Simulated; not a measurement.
# RuTi, r2SCAN: a self-consistent calculation at fixed positions

Program: an electronic-structure code (development build), plane waves with its own PAW datasets. The cell is strained, with displaced atoms. It was generated, and needn't be a real material.

## Input

Lengths are in Å, energies in eV and positions fractional. Keys for the starting density, mixing and convergence are left out.

```yaml
crystal:
  lattice:
    - [2.978478, -0.071199, -0.064529]
    - [-0.071199, 3.127816, -0.010761]
    - [-0.064529, -0.010761, 3.086233]
  atoms:
    - { symbol: Ru, position: [0.973468, 0.012378, 0.132351] }
    - { symbol: Ti, position: [0.514009, 0.465132, 0.513336] }
kpoints:
  mp_grid: { grid: [6, 6, 6], shift: [0.5, 0.5, 0.0] }
magnetization:
  spin_polarized: false
scf:
  occupations: { method: fermi_dirac, width: 0.0261 }
  lower_state_search: "off"
hamiltonian:
  pseudopotentials: { kind: paw }
  xc: r2scan
basis:
  ecutwfc: 500
```

## Result

- Free energy: -8396.1872 eV per cell, -4198.0936 eV per atom (its zero depends on the PAW datasets)
- Energy extrapolated to zero smearing: -8396.1861 eV per cell
- Valence electrons: 28
- k-points at the start of the run: 108
- Spin: not polarised

Electrons near each atom are the smooth valence density's integral over a sphere (radii in Å: Ru 1.40, Ti 1.40). The spheres may overlap, only waves up to 11 Å⁻¹ are summed, and the values aren't ionic charges.

| Atom | Electrons |
|---|---|
| Ru 1 | 15.50 |
| Ti 2 | 11.43 |

Long-wave Fourier components of the smooth valence density, as the integral over the cell of the density times exp(-iG·r), in electrons:

| h k l | d, Å | Re | Im |
|---|---|---|---|
| 0 1 0 | 3.125 | 2.70 | -2.45 |
| 0 0 1 | 3.084 | -0.78 | -6.78 |
| 1 0 0 | 2.974 | 2.27 | 2.25 |
| 1 -1 0 | 2.207 | 11.6 | 0.00 |
| 0 1 -1 | 2.204 | 10.0 | 6.19 |
| 1 0 -1 | 2.188 | 8.90 | 5.54 |
| 0 1 1 | 2.186 | 9.30 | -4.49 |
| 1 1 0 | 2.106 | 11.2 | 1.21 |
| 1 0 1 | 2.096 | 9.87 | -4.69 |
| 1 -1 -1 | 1.817 | -1.82 | 5.13 |
| 1 -1 1 | 1.773 | 0.04 | -0.99 |
| 1 1 -1 | 1.769 | -1.18 | 2.73 |
| 1 1 1 | 1.711 | -0.69 | -3.00 |
| 0 2 0 | 1.563 | 6.26 | 0.84 |

This state isn't known to be the ground state.
